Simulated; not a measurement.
# Ge2Mo2PrC, PBE: a self-consistent calculation at fixed positions

Program: an electronic-structure code (development build), plane waves with its own PAW datasets. The cell is a known structure type with other elements put in, then strained and with its atoms displaced. It was generated, and needn't be a real material.

## Input

Lengths are in Å, energies in eV and positions fractional. Keys for the starting density, mixing and convergence are left out.

```yaml
crystal:
  lattice:
    - [4.269951, -0.036188, -0.033826]
    - [-0.036188, 4.174056, -0.026117]
    - [-0.043422, -0.033526, 5.477143]
  atoms:
    - { symbol: Ge, position: [0.49448, 0.503626, 0.287863] }
    - { symbol: Ge, position: [0.492876, 0.491153, 0.705754] }
    - { symbol: Mo, position: [0.020108, 0.485881, 0.995764] }
    - { symbol: Mo, position: [0.493042, 0.006495, 0.019523] }
    - { symbol: Pr, position: [0.996647, 0.0021, 0.480886] }
    - { symbol: C, position: [0.006366, 0.007568, 0.019346] }
kpoints:
  mp_grid: { grid: [4, 4, 4], shift: [0.0, 0.5, 0.0] }
magnetization:
  spin_polarized: false
scf:
  occupations: { method: fermi_dirac }
  lower_state_search: "off"
hamiltonian:
  pseudopotentials: { kind: paw }
  xc: pbe
basis:
  ecutwfc: 420
```

## Result

- Free energy: -25689.1400 eV per cell, -4281.5233 eV per atom (its zero depends on the PAW datasets)
- Energy extrapolated to zero smearing: -25688.9390 eV per cell
- Valence electrons: 73
- k-points at the start of the run: 32
- Spin: not polarised

Electrons near each atom are the smooth valence density's integral over a sphere (radii in Å: Ge 1.40, Mo 1.40, Pr 1.40, C 1.06). The spheres may overlap, only waves up to 11 Å⁻¹ are summed, and the values aren't ionic charges.

| Atom | Electrons |
|---|---|
| Ge 1 | 13.48 |
| Ge 2 | 13.34 |
| Mo 3 | 13.02 |
| Mo 4 | 12.97 |
| Pr 5 | 10.50 |
| C 6 | 4.01 |

Long-wave Fourier components of the smooth valence density, as its integral over the cell times exp(-iG·r), in electrons:

| h k l | d, Å | Re | Im |
|---|---|---|---|
| 0 0 1 | 5.476 | 10.4 | -2.85 |
| 1 0 0 | 4.269 | -11.5 | -2.62 |
| 0 1 0 | 4.173 | -11.4 | -1.96 |
| 1 0 -1 | 3.393 | 1.29 | -1.83 |
| 1 0 1 | 3.341 | 1.51 | -1.22 |
| 0 1 -1 | 3.340 | 0.65 | 1.22 |
| 0 1 1 | 3.299 | 2.15 | -3.31 |
| 1 -1 0 | 3.010 | 12.1 | 1.69 |
| 1 1 0 | 2.959 | 11.7 | 1.18 |
| 0 0 2 | 2.738 | 4.43 | -1.32 |
| 1 -1 -1 | 2.641 | -20.6 | 0.88 |
| 1 -1 1 | 2.636 | -19.5 | 0.41 |
| 1 1 -1 | 2.625 | -19.3 | 0.03 |
| 1 1 1 | 2.582 | -20.5 | -0.53 |

This state isn't known to be the ground state.
